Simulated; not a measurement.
# Y2Rb2S8Ti2Na2, a composed functional: a self-consistent calculation at fixed positions

Program: an electronic-structure code (development build), plane waves with its own PAW datasets. The cell is a stack of two films. It was generated, and needn't be a real material.

## Input

Lengths are in Å, energies in eV and positions fractional. Keys for the starting density, mixing and convergence are left out.

```yaml
crystal:
  lattice:
    - [3.841919, 0.035458, 0.052862]
    - [1.951666, 3.24855, 0.034866]
    - [0.422589, 0.07786, 29.896757]
  atoms:
    - { symbol: "Y", position: [0.170849, 0.312977, 0.100586] }
    - { symbol: "Y", position: [0.497573, 0.613908, 0.394469] }
    - { symbol: Rb, position: [0.813739, 0.898918, 0.252207] }
    - { symbol: Rb, position: [0.202277, 0.261208, 0.539939] }
    - { symbol: S, position: [0.444831, 0.668431, 0.163997] }
    - { symbol: S, position: [0.846538, 0.944587, 0.455319] }
    - { symbol: S, position: [0.843352, 0.900435, 0.04196] }
    - { symbol: S, position: [0.177262, 0.30155, 0.340348] }
    - { symbol: Ti, position: [0.798015, 0.1963, 0.782369] }
    - { symbol: Ti, position: [0.474294, 0.879771, 0.976246] }
    - { symbol: Na, position: [0.470422, 0.882139, 0.678401] }
    - { symbol: Na, position: [0.163009, 0.524217, 0.878809] }
    - { symbol: S, position: [0.110807, 0.545299, 0.7417] }
    - { symbol: S, position: [0.72659, 0.242429, 0.938861] }
    - { symbol: S, position: [0.859653, 0.183321, 0.612622] }
    - { symbol: S, position: [0.495075, 0.895204, 0.816512] }
kpoints:
  mp_grid: { grid: [6, 6, 1], shift: [0.5, 0.0, 0.0] }
magnetization:
  spin_polarized: false
scf:
  occupations: { method: fermi_dirac, width: 0.0856 }
  lower_state_search: "off"
hamiltonian:
  pseudopotentials: { kind: paw }
  xc: { exchange: { rpbe: 0.25, rpw86: 0.75 }, correlation: lyp }
basis:
  ecutwfc: 420
```

## Result

- Free energy: -29711.0087 eV per cell, -1856.9380 eV per atom (its zero depends on the PAW datasets)
- Energy extrapolated to zero smearing: -29710.8708 eV per cell
- Valence electrons: 130
- k-points at the start of the run: 18
- Spin: not polarised

Electrons near each atom are the smooth valence density's integral over a sphere (radii in Å: Y 1.40, Rb 1.40, S 1.32, Ti 1.40, Na 1.40). The spheres may overlap, only waves up to 11 Å⁻¹ are summed, and the values aren't ionic charges.

| Atom | Electrons |
|---|---|
| Y 1 | 8.84 |
| Y 2 | 8.84 |
| Rb 3 | 7.46 |
| Rb 4 | 7.55 |
| S 5 | 5.32 |
| S 6 | 5.35 |
| S 7 | 5.49 |
| S 8 | 5.45 |
| Ti 9 | 11.07 |
| Ti 10 | 10.88 |
| Na 11 | 8.27 |
| Na 12 | 8.34 |
| S 13 | 5.48 |
| S 14 | 5.54 |
| S 15 | 5.17 |
| S 16 | 5.59 |

Long-wave Fourier components of the smooth valence density, as its integral over the cell times exp(-iG·r), in electrons:

| h k l | d, Å | Re | Im |
|---|---|---|---|
| 0 0 1 | 29.888 | 11.2 | 12.0 |
| 0 0 2 | 14.944 | 0.27 | 8.50 |
| 0 0 3 | 9.963 | 2.64 | -11.2 |
| 0 0 4 | 7.472 | 0.01 | -0.55 |
| 0 0 5 | 5.978 | 7.80 | 8.33 |
| 0 0 6 | 4.981 | -6.01 | 6.79 |
| 0 0 7 | 4.270 | -4.22 | 17.2 |
| 0 0 8 | 3.736 | 4.63 | -5.13 |
| 1 1 0 | 3.329 | -9.05 | -1.66 |
| 0 0 9 | 3.321 | 12.9 | 3.05 |
| 1 1 1 | 3.318 | -2.88 | 5.48 |
| 1 1 -1 | 3.298 | -7.77 | 2.32 |
| 1 0 0 | 3.275 | -5.66 | -1.62 |
| 1 1 2 | 3.267 | -13.5 | 3.82 |

This state isn't known to be the ground state.
